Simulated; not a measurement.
# Au5Eu, PBEsol +U: a self-consistent calculation at fixed positions

Program: an electronic-structure code (development build), plane waves with its own PAW datasets. The cell is strained, with displaced atoms. It was generated, and needn't be a real material.

## Input

Lengths are in Å, energies in eV and positions fractional. Keys for the starting density, mixing and convergence are left out.

```yaml
crystal:
  lattice:
    - [5.389476, 0.000509, 0.006752]
    - [-2.694297, 4.666029, -0.003603]
    - [0.00554, -0.000216, 4.409739]
  atoms:
    - { symbol: Au, position: [0.331986, 0.667269, 0.995266] }
    - { symbol: Au, position: [0.678992, 0.333655, 0.997329] }
    - { symbol: Eu, position: [0.976904, 0.989395, 0.994592] }
    - { symbol: Au, position: [0.49116, 0.98986, 0.500047] }
    - { symbol: Au, position: [0.508159, 0.493408, 0.513589] }
    - { symbol: Au, position: [0.00125, 0.498772, 0.48268] }
kpoints:
  mp_grid: { grid: [4, 4, 4], shift: [0.0, 0.0, 0.5] }
magnetization:
  spin_polarized: false
scf:
  occupations: { method: fermi_dirac }
hamiltonian:
  pseudopotentials: { kind: paw }
  xc: pbesol
  hubbard:
    projectors: all-electron-ortho-atomic
    sites: [{ species: Au, l: d, u_eff: 6.1 }]
basis:
  ecutwfc: 420
```

## Result

- Free energy: -73691.0970 eV per cell, -12281.8495 eV per atom (its zero depends on the PAW datasets)
- Energy extrapolated to zero smearing: -73690.6188 eV per cell
- Valence electrons: 112
- k-points at the start of the run: 32
- Spin: not polarised

Electrons near each atom are the smooth valence density's integral over a sphere (radii in Å: Au 1.40, Eu 1.40). The spheres may overlap, only waves up to 11 Å⁻¹ are summed, and the values aren't ionic charges.

| Atom | Electrons |
|---|---|
| Au 1 | 18.17 |
| Au 2 | 18.18 |
| Eu 3 | 14.69 |
| Au 4 | 18.18 |
| Au 5 | 18.17 |
| Au 6 | 18.20 |

Eigenvalues of the Hubbard occupation matrices (for one spin):

- Au 1 5d: 0.97 0.97 0.98 0.98 0.98
- Au 2 5d: 0.97 0.97 0.98 0.98 0.98
- Au 4 5d: 0.97 0.97 0.98 0.98 0.99
- Au 5 5d: 0.97 0.98 0.98 0.98 0.99
- Au 6 5d: 0.97 0.98 0.98 0.98 0.99

Long-wave Fourier components of the smooth valence density, as the integral over the cell of the density times exp(-iG·r), in electrons:

| h k l | d, Å | Re | Im |
|---|---|---|---|
| 1 0 0 | 4.668 | -16.9 | 2.18 |
| 1 -1 0 | 4.667 | -19.2 | 0.48 |
| 0 1 0 | 4.666 | -18.0 | 1.14 |
| 0 0 1 | 4.410 | -2.32 | 0.78 |
| 1 0 1 | 3.209 | 11.0 | -0.32 |
| 1 -1 1 | 3.209 | 9.18 | 4.53 |
| 0 1 -1 | 3.205 | 10.2 | 0.17 |
| 0 1 1 | 3.205 | 9.92 | 0.88 |
| 1 0 -1 | 3.202 | 11.0 | 4.38 |
| 1 -1 -1 | 3.202 | 9.27 | -0.37 |
| 2 -1 0 | 2.695 | 18.9 | 2.79 |
| 1 1 0 | 2.695 | 19.0 | -0.34 |
| 1 -2 0 | 2.694 | 19.3 | 1.42 |
| 2 0 0 | 2.334 | 23.5 | 2.77 |

This state isn't known to be the ground state. Spin polarisation was switched off, and a magnetic state may lie much lower.
